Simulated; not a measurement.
# Cu2Gd2Zn2I6, r2SCAN: a self-consistent calculation at fixed positions

Program: an electronic-structure code (development build), plane waves with its own PAW datasets. The cell is a known structure type with other elements put in, at an estimated volume. It was generated, and needn't be a real material.

## Input

Lengths are in Å, energies in eV and positions fractional. Keys for the starting density, mixing and convergence are left out.

```yaml
crystal:
  lattice:
    - [4.316002, 0.0, 0.0]
    - [2.158001, -8.161617, 0.0]
    - [0.0, 0.0, -11.398721]
  atoms:
    - { symbol: Cu, position: [0.74062, 0.51876, 0.75] }
    - { symbol: Cu, position: [0.25938, 0.48124, 0.25] }
    - { symbol: Gd, position: [0.0, 0.0, 0.0] }
    - { symbol: Gd, position: [0.0, 0.0, 0.5] }
    - { symbol: Zn, position: [0.4595, 0.081, 0.75] }
    - { symbol: Zn, position: [0.5405, 0.919, 0.25] }
    - { symbol: I, position: [0.38022, 0.23956, 0.93982] }
    - { symbol: I, position: [0.61978, 0.76044, 0.43982] }
    - { symbol: I, position: [0.61978, 0.76044, 0.06018] }
    - { symbol: I, position: [0.38022, 0.23956, 0.56018] }
    - { symbol: I, position: [0.05448, 0.89104, 0.75] }
    - { symbol: I, position: [0.94552, 0.10896, 0.25] }
kpoints:
  mp_grid: { grid: [4, 3, 2], shift: [0.5, 0.5, 0.0] }
magnetization:
  spin_polarized: false
scf:
  occupations: { method: methfessel_paxton, width: 0.0249 }
hamiltonian:
  pseudopotentials: { kind: paw }
  xc: r2scan
total_charge: -2
basis:
  ecutwfc: 500
```

## Result

- Free energy: -83742.3599 eV per cell, -6978.5300 eV per atom (its zero depends on the PAW datasets)
- Energy extrapolated to zero smearing: -83742.3599 eV per cell
- Valence electrons: 202
- k-points at the start of the run: 12
- Spin: not polarised

Electrons near each atom are the smooth valence density's integral over a sphere (radii in Å: Cu 1.40, Gd 1.40, Zn 1.40, I 1.40). The spheres may overlap, only waves up to 11 Å⁻¹ are summed, and the values aren't ionic charges.

| Atom | Electrons |
|---|---|
| Cu 1 | 18.14 |
| Cu 2 | 18.14 |
| Gd 3 | 16.10 |
| Gd 4 | 16.10 |
| Zn 5 | 11.52 |
| Zn 6 | 11.52 |
| I 7 | 15.25 |
| I 8 | 15.25 |
| I 9 | 15.25 |
| I 10 | 15.25 |
| I 11 | 15.27 |
| I 12 | 15.27 |

Long-wave Fourier components of the smooth valence density, as its integral over the cell times exp(-iG·r), in electrons:

| h k l | d, Å | Re | Im |
|---|---|---|---|
| 0 1 0 | 8.162 | 44.3 | 0.00 |
| 0 1 1 | 6.636 | 9.54 | 0.00 |
| 0 1 -1 | 6.636 | -9.54 | 0.00 |
| 0 0 2 | 5.699 | -13.4 | 0.00 |
| 0 1 2 | 4.673 | 25.9 | 0.00 |
| 0 1 -2 | 4.673 | 25.9 | 0.00 |
| 1 0 0 | 4.173 | -7.75 | 0.00 |
| 1 1 0 | 4.173 | -7.75 | 0.00 |
| 0 2 0 | 4.081 | 24.0 | 0.00 |
| 1 0 1 | 3.918 | -7.08 | 0.00 |
| 1 0 -1 | 3.918 | 7.08 | 0.00 |
| 1 1 1 | 3.918 | 7.08 | 0.00 |
| 1 1 -1 | 3.918 | -7.08 | 0.00 |
| 0 2 1 | 3.842 | 2.36 | 0.00 |

This state isn't known to be the ground state.
